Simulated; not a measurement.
# P2Na6, a composed functional: a self-consistent calculation at fixed positions

Program: an electronic-structure code (development build), plane waves with its own PAW datasets. The cell is a known structure type with other elements put in, at an estimated volume, with no exact symmetry. It was generated, and needn't be a real material.

## Input

Lengths are in Å, energies in eV and positions fractional. Keys for the starting density, mixing and convergence are left out.

```yaml
crystal:
  lattice:
    - [4.96763344, -0.01156774, 0.01973161]
    - [-2.49383399, 4.22727545, -0.00173182]
    - [0.03483374, 0.01658185, 8.92811659]
  atoms:
    - { symbol: P, position: [0.259869, 0.690747, 0.234538] }
    - { symbol: P, position: [0.67876, 0.376264, 0.762447] }
    - { symbol: Na, position: [0.922498, 0.044925, 0.238849] }
    - { symbol: Na, position: [0.063616, 0.052384, 0.747963] }
    - { symbol: Na, position: [0.326115, 0.643486, 0.565417] }
    - { symbol: Na, position: [0.645979, 0.360052, 0.133197] }
    - { symbol: Na, position: [0.260115, 0.60933, 0.959164] }
    - { symbol: Na, position: [0.676539, 0.328378, 0.416608] }
kpoints:
  mp_grid: { grid: [4, 4, 2], shift: [0.5, 0.0, 0.5] }
magnetization:
  spin_polarized: false
scf:
  occupations: { method: gaussian, width: 0.0267 }
  lower_state_search: "off"
hamiltonian:
  pseudopotentials: { kind: paw }
  xc: { exchange: { b88: 0.75, rpbe: 0.25 }, correlation: lda }
basis:
  ecutwfc: 420
```

## Result

- Free energy: -10552.0753 eV per cell, -1319.0094 eV per atom (its zero depends on the PAW datasets)
- Energy extrapolated to zero smearing: -10552.0753 eV per cell
- Valence electrons: 64
- k-points at the start of the run: 16
- Spin: not polarised

Electrons near each atom are the smooth valence density's integral over a sphere (radii in Å: P 1.39, Na 1.40). The spheres may overlap, only waves up to 11 Å⁻¹ are summed, and the values aren't ionic charges.

| Atom | Electrons |
|---|---|
| P 1 | 4.50 |
| P 2 | 4.33 |
| Na 3 | 8.38 |
| Na 4 | 8.37 |
| Na 5 | 8.25 |
| Na 6 | 8.34 |
| Na 7 | 8.37 |
| Na 8 | 8.30 |

Long-wave Fourier components of the smooth valence density, as its integral over the cell times exp(-iG·r), in electrons:

| h k l | d, Å | Re | Im |
|---|---|---|---|
| 0 0 1 | 8.928 | 0.08 | -4.88 |
| 0 0 2 | 4.464 | -7.39 | -4.21 |
| 1 -1 0 | 4.290 | -4.83 | 2.40 |
| 1 0 0 | 4.273 | 0.00 | -1.27 |
| 0 1 0 | 4.221 | -8.07 | -5.37 |
| 1 -1 1 | 3.874 | -1.64 | 5.16 |
| 1 0 1 | 3.867 | 15.2 | -0.05 |
| 1 -1 -1 | 3.860 | 3.91 | -4.55 |
| 1 0 -1 | 3.841 | -9.84 | -5.32 |
| 0 1 1 | 3.822 | -6.97 | 1.90 |
| 0 1 -1 | 3.811 | 4.42 | 0.14 |
| 1 -1 2 | 3.101 | -15.2 | 1.28 |
| 1 0 2 | 3.100 | -16.0 | -5.30 |
| 1 -1 -2 | 3.086 | -17.4 | 6.02 |

This state isn't known to be the ground state.
